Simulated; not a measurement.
# Fe8Ti4, PBE: a self-consistent calculation at fixed positions

Program: an electronic-structure code (development build), plane waves with its own PAW datasets. The cell is disordered. It was generated, and needn't be a real material.

## Input

Lengths are in Å, energies in eV and positions fractional. Keys for the starting density, mixing and convergence are left out.

```yaml
crystal:
  lattice:
    - [6.04266, 0.263016, 0.272827]
    - [0.790144, 5.384123, -1.22377]
    - [-0.195572, -0.559765, 5.003578]
  atoms:
    - { symbol: Fe, position: [0.684479, 0.702108, 0.719296] }
    - { symbol: Fe, position: [0.450518, 0.602659, 0.325297] }
    - { symbol: Ti, position: [0.040357, 0.514202, 0.263215] }
    - { symbol: Ti, position: [0.045499, 0.404817, 0.723513] }
    - { symbol: Ti, position: [0.142623, 0.988364, 0.161368] }
    - { symbol: Ti, position: [0.971475, 0.948735, 0.679305] }
    - { symbol: Fe, position: [0.69796, 0.379809, 0.947479] }
    - { symbol: Fe, position: [0.443901, 0.360003, 0.610721] }
    - { symbol: Fe, position: [0.782374, 0.260412, 0.365777] }
    - { symbol: Fe, position: [0.475588, 0.166579, 0.118554] }
    - { symbol: Fe, position: [0.696812, 0.822852, 0.198487] }
    - { symbol: Fe, position: [0.365492, 0.995401, 0.672937] }
kpoints:
  mp_grid: { grid: [3, 4, 4], shift: [0.0, 0.0, 0.0] }
magnetization:
  spin_polarized: false
scf:
  occupations: { method: fermi_dirac }
  lower_state_search: "off"
hamiltonian:
  pseudopotentials: { kind: paw }
  xc: pbe
basis:
  ecutwfc: 420
```

## Result

- Free energy: -45838.1865 eV per cell, -3819.8489 eV per atom (its zero depends on the PAW datasets)
- Energy extrapolated to zero smearing: -45837.8584 eV per cell
- Valence electrons: 176
- k-points at the start of the run: 26
- Spin: not polarised

Electrons near each atom are the smooth valence density's integral over a sphere (radii in Å: Fe 1.40, Ti 1.40). The spheres may overlap, only waves up to 11 Å⁻¹ are summed, and the values aren't ionic charges.

| Atom | Electrons |
|---|---|
| Fe 1 | 16.15 |
| Fe 2 | 16.33 |
| Ti 3 | 11.23 |
| Ti 4 | 11.36 |
| Ti 5 | 11.01 |
| Ti 6 | 11.18 |
| Fe 7 | 16.37 |
| Fe 8 | 16.21 |
| Fe 9 | 16.40 |
| Fe 10 | 16.39 |
| Fe 11 | 16.06 |
| Fe 12 | 16.11 |

Long-wave Fourier components of the smooth valence density, as its integral over the cell times exp(-iG·r), in electrons:

| h k l | d, Å | Re | Im |
|---|---|---|---|
| 1 0 0 | 5.951 | -27.2 | 20.8 |
| 0 1 0 | 5.174 | -7.07 | -12.7 |
| 0 0 1 | 4.746 | -9.06 | -5.55 |
| 1 1 0 | 4.318 | -1.70 | -10.8 |
| 0 1 -1 | 4.288 | 6.00 | -4.07 |
| 1 0 1 | 3.830 | 5.66 | 12.2 |
| 1 1 -1 | 3.648 | -18.1 | 9.31 |
| 1 0 -1 | 3.602 | -4.52 | 6.50 |
| 1 -1 0 | 3.591 | 8.06 | -16.5 |
| 1 -1 1 | 3.331 | 8.86 | -3.88 |
| 0 1 1 | 3.027 | 6.82 | -1.69 |
| 2 0 0 | 2.975 | 8.88 | -0.82 |
| 1 1 1 | 2.876 | 0.83 | -11.0 |
| 2 1 0 | 2.813 | 6.31 | -1.08 |

This state isn't known to be the ground state.
